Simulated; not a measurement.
# Ga2Sb4S8Br2, r2SCAN: a self-consistent calculation at fixed positions

Program: an electronic-structure code (development build), plane waves with its own PAW datasets. The cell is a known structure type with other elements put in, then strained and with its atoms displaced. It was generated, and needn't be a real material.

## Input

Lengths are in Å, energies in eV and positions fractional. Keys for the starting density, mixing and convergence are left out.

```yaml
crystal:
  lattice:
    - [-0.035584, 3.926288, 0.112692]
    - [9.991346, -2.054953, -0.30177]
    - [-4.374393, 1.70823, -10.342452]
  atoms:
    - { symbol: Ga, position: [0.155472, 0.87473, 0.551381] }
    - { symbol: Ga, position: [0.813824, 0.123892, 0.418813] }
    - { symbol: Sb, position: [0.487082, 0.684237, 0.773718] }
    - { symbol: Sb, position: [0.521571, 0.29868, 0.231191] }
    - { symbol: Sb, position: [0.781752, 0.675374, 0.088901] }
    - { symbol: Sb, position: [0.229292, 0.269117, 0.876213] }
    - { symbol: S, position: [0.192722, 0.492054, 0.135181] }
    - { symbol: S, position: [0.797359, 0.5071, 0.857168] }
    - { symbol: S, position: [0.361956, 0.806982, 0.038301] }
    - { symbol: S, position: [0.624966, 0.184203, 0.997085] }
    - { symbol: S, position: [0.103424, 0.854902, 0.795893] }
    - { symbol: S, position: [0.963616, 0.125949, 0.218918] }
    - { symbol: Br, position: [0.641897, 0.644858, 0.453594] }
    - { symbol: Br, position: [0.356751, 0.288615, 0.521352] }
    - { symbol: S, position: [0.265798, 0.940585, 0.354952] }
    - { symbol: S, position: [0.698733, 0.07303, 0.631395] }
kpoints:
  mp_grid: { grid: [5, 2, 2], shift: [0.0, 0.5, 0.0] }
magnetization:
  spin_polarized: false
scf:
  occupations: { method: fermi_dirac }
  lower_state_search: "off"
hamiltonian:
  pseudopotentials: { kind: paw }
  xc: r2scan
basis:
  ecutwfc: 500
```

## Result

- Free energy: -46413.6861 eV per cell, -2900.8554 eV per atom (its zero depends on the PAW datasets)
- Energy extrapolated to zero smearing: -46413.6764 eV per cell
- Valence electrons: 148
- k-points at the start of the run: 10
- Spin: not polarised

Electrons near each atom are the smooth valence density's integral over a sphere (radii in Å: Ga 1.40, Sb 1.40, S 1.32, Br 1.40). The spheres may overlap, only waves up to 11 Å⁻¹ are summed, and the values aren't ionic charges.

| Atom | Electrons |
|---|---|
| Ga 1 | 11.55 |
| Ga 2 | 11.97 |
| Sb 3 | 12.86 |
| Sb 4 | 12.92 |
| Sb 5 | 12.94 |
| Sb 6 | 12.69 |
| S 7 | 5.16 |
| S 8 | 5.23 |
| S 9 | 5.30 |
| S 10 | 5.28 |
| S 11 | 5.24 |
| S 12 | 5.36 |
| Br 13 | 6.02 |
| Br 14 | 6.15 |
| S 15 | 5.23 |
| S 16 | 5.17 |

Long-wave Fourier components of the smooth valence density, as its integral over the cell times exp(-iG·r), in electrons:

| h k l | d, Å | Re | Im |
|---|---|---|---|
| 0 0 1 | 10.490 | 4.16 | -2.31 |
| 0 1 0 | 9.289 | 4.72 | -2.79 |
| 0 1 -1 | 8.706 | -8.39 | 3.75 |
| 0 1 1 | 5.959 | -40.6 | 0.92 |
| 0 1 -2 | 5.507 | -7.90 | 1.98 |
| 0 0 2 | 5.245 | 3.84 | 4.77 |
| 0 2 -1 | 4.970 | -11.3 | -0.72 |
| 0 2 0 | 4.644 | -33.1 | -11.8 |
| 0 2 -2 | 4.353 | -2.62 | 1.58 |
| 0 1 2 | 3.987 | 27.1 | 7.86 |
| 1 0 0 | 3.834 | -10.6 | -0.30 |
| 1 -1 1 | 3.816 | -2.14 | 2.54 |
| 1 -1 0 | 3.789 | 14.3 | -7.69 |
| 0 2 1 | 3.768 | -17.4 | -7.11 |

This state isn't known to be the ground state.
